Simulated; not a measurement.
# La4Sb4Pt4, PBE: a self-consistent calculation at fixed positions

Program: an electronic-structure code (development build), plane waves with its own PAW datasets. The cell is a known structure type with other elements put in, then strained and with its atoms displaced. It was generated, and needn't be a real material.

## Input

Lengths are in Å, energies in eV and positions fractional. Keys for the starting density, mixing and convergence are left out.

```yaml
crystal:
  lattice:
    - [2.095815, 3.913167, -0.04455]
    - [-2.408726, 4.093821, 0.022163]
    - [-0.242082, -0.046902, 16.329978]
  atoms:
    - { symbol: La, position: [0.008334, 0.987726, 0.000795] }
    - { symbol: La, position: [0.001892, 0.999788, 0.497786] }
    - { symbol: Sb, position: [0.313979, 0.363379, 0.119449] }
    - { symbol: Sb, position: [0.670876, 0.666394, 0.620183] }
    - { symbol: Sb, position: [0.31676, 0.333318, 0.387782] }
    - { symbol: Sb, position: [0.664716, 0.678172, 0.892426] }
    - { symbol: Pt, position: [0.322727, 0.372795, 0.662373] }
    - { symbol: Pt, position: [0.657533, 0.68482, 0.160299] }
    - { symbol: Pt, position: [0.324579, 0.335363, 0.84635] }
    - { symbol: Pt, position: [0.665021, 0.664429, 0.337848] }
    - { symbol: La, position: [0.995085, 0.035113, 0.246855] }
    - { symbol: La, position: [0.025003, 0.986113, 0.751078] }
kpoints:
  mp_grid: { grid: [5, 5, 2], shift: [0.5, 0.0, 0.0] }
magnetization:
  spin_polarized: false
scf:
  occupations: { method: fermi_dirac }
  lower_state_search: "off"
hamiltonian:
  pseudopotentials: { kind: paw }
  xc: pbe
basis:
  ecutwfc: 420
```

## Result

- Free energy: -101042.7019 eV per cell, -8420.2252 eV per atom (its zero depends on the PAW datasets)
- Energy extrapolated to zero smearing: -101042.6070 eV per cell
- Valence electrons: 176
- k-points at the start of the run: 26
- Spin: not polarised

Electrons near each atom are the smooth valence density's integral over a sphere (radii in Å: La 1.40, Sb 1.40, Pt 1.40). The spheres may overlap, only waves up to 11 Å⁻¹ are summed, and the values aren't ionic charges.

| Atom | Electrons |
|---|---|
| La 1 | 8.22 |
| La 2 | 8.20 |
| Sb 3 | 13.32 |
| Sb 4 | 13.33 |
| Sb 5 | 13.30 |
| Sb 6 | 13.31 |
| Pt 7 | 17.10 |
| Pt 8 | 17.10 |
| Pt 9 | 17.03 |
| Pt 10 | 17.06 |
| La 11 | 8.36 |
| La 12 | 8.32 |

Long-wave Fourier components of the smooth valence density, as the integral over the cell of the density times exp(-iG·r), in electrons:

| h k l | d, Å | Re | Im |
|---|---|---|---|
| 0 0 1 | 16.324 | 1.59 | -0.87 |
| 0 0 2 | 8.162 | -21.3 | 0.06 |
| 0 0 3 | 5.441 | 0.95 | 1.80 |
| 0 0 4 | 4.081 | -52.5 | 7.45 |
| 0 1 0 | 4.055 | -27.7 | 3.96 |
| 1 1 0 | 3.994 | -24.8 | -0.28 |
| 0 1 1 | 3.957 | 12.9 | -0.21 |
| 0 1 -1 | 3.914 | -10.7 | 2.92 |
| 1 1 -1 | 3.886 | 14.5 | -1.34 |
| 1 1 1 | 3.873 | -17.1 | 1.97 |
| 1 0 0 | 3.790 | -22.0 | -3.31 |
| 1 0 -1 | 3.715 | -15.2 | -0.79 |
| 1 0 1 | 3.668 | 13.5 | 0.32 |
| 0 1 2 | 3.666 | 12.6 | 2.76 |

This state isn't known to be the ground state.
